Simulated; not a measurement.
# Ge4Pd4Cl4, PBE: a self-consistent calculation at fixed positions

Program: an electronic-structure code (development build), plane waves with its own PAW datasets. The cell is a known structure type with other elements put in, then strained and with its atoms displaced. It was generated, and needn't be a real material.

## Input

Lengths are in Å, energies in eV and positions fractional. Keys for the starting density, mixing and convergence are left out.

```yaml
crystal:
  lattice:
    - [7.065618, -0.119418, 0.118729]
    - [-0.074743, 4.422504, 0.026696]
    - [0.132072, 0.047446, 7.898851]
  atoms:
    - { symbol: Ge, position: [0.789301, 0.260544, 0.599857] }
    - { symbol: Ge, position: [0.700359, 0.735005, 0.106354] }
    - { symbol: Ge, position: [0.285779, 0.229635, 0.900091] }
    - { symbol: Ge, position: [0.194466, 0.740378, 0.402242] }
    - { symbol: Pd, position: [0.157738, 0.246477, 0.555693] }
    - { symbol: Pd, position: [0.349641, 0.736219, 0.064428] }
    - { symbol: Pd, position: [0.655661, 0.223249, 0.948178] }
    - { symbol: Pd, position: [0.834749, 0.753157, 0.436204] }
    - { symbol: Cl, position: [0.497604, 0.243439, 0.299984] }
    - { symbol: Cl, position: [0.986647, 0.761169, 0.803233] }
    - { symbol: Cl, position: [0.006336, 0.223533, 0.218354] }
    - { symbol: Cl, position: [0.510193, 0.744377, 0.702305] }
kpoints:
  mp_grid: { grid: [3, 4, 3], shift: [0.5, 0.5, 0.5] }
magnetization:
  spin_polarized: false
scf:
  occupations: { method: fermi_dirac }
  lower_state_search: "off"
hamiltonian:
  pseudopotentials: { kind: paw }
  xc: pbe
basis:
  ecutwfc: 420
```

## Result

- Free energy: -49390.3655 eV per cell, -4115.8638 eV per atom (its zero depends on the PAW datasets)
- Energy extrapolated to zero smearing: -49390.2895 eV per cell
- Valence electrons: 156
- k-points at the start of the run: 18
- Spin: not polarised

Electrons near each atom are the smooth valence density's integral over a sphere (radii in Å: Ge 1.40, Pd 1.40, Cl 1.28). The spheres may overlap, only waves up to 11 Å⁻¹ are summed, and the values aren't ionic charges.

| Atom | Electrons |
|---|---|
| Ge 1 | 12.61 |
| Ge 2 | 12.68 |
| Ge 3 | 12.57 |
| Ge 4 | 12.69 |
| Pd 5 | 17.20 |
| Pd 6 | 17.18 |
| Pd 7 | 17.17 |
| Pd 8 | 17.21 |
| Cl 9 | 6.12 |
| Cl 10 | 6.11 |
| Cl 11 | 6.12 |
| Cl 12 | 6.12 |

Long-wave Fourier components of the smooth valence density, as its integral over the cell times exp(-iG·r), in electrons:

| h k l | d, Å | Re | Im |
|---|---|---|---|
| 0 0 1 | 7.895 | -0.81 | -2.51 |
| 1 0 0 | 7.060 | -0.77 | 1.38 |
| 1 0 1 | 5.353 | -36.2 | 0.36 |
| 1 0 -1 | 5.176 | -36.1 | -0.64 |
| 0 1 0 | 4.420 | 1.93 | 0.30 |
| 0 0 2 | 3.947 | 38.0 | 0.26 |
| 0 1 1 | 3.878 | 29.8 | 2.18 |
| 0 1 -1 | 3.836 | -25.2 | -1.44 |
| 1 -1 0 | 3.805 | 2.35 | 1.21 |
| 1 1 0 | 3.690 | -1.63 | -0.38 |
| 2 0 0 | 3.530 | -38.4 | -3.58 |
| 1 0 2 | 3.496 | 7.95 | 3.47 |
| 1 -1 1 | 3.438 | -7.45 | 0.32 |
| 1 -1 -1 | 3.418 | -9.04 | 2.47 |

This state isn't known to be the ground state.
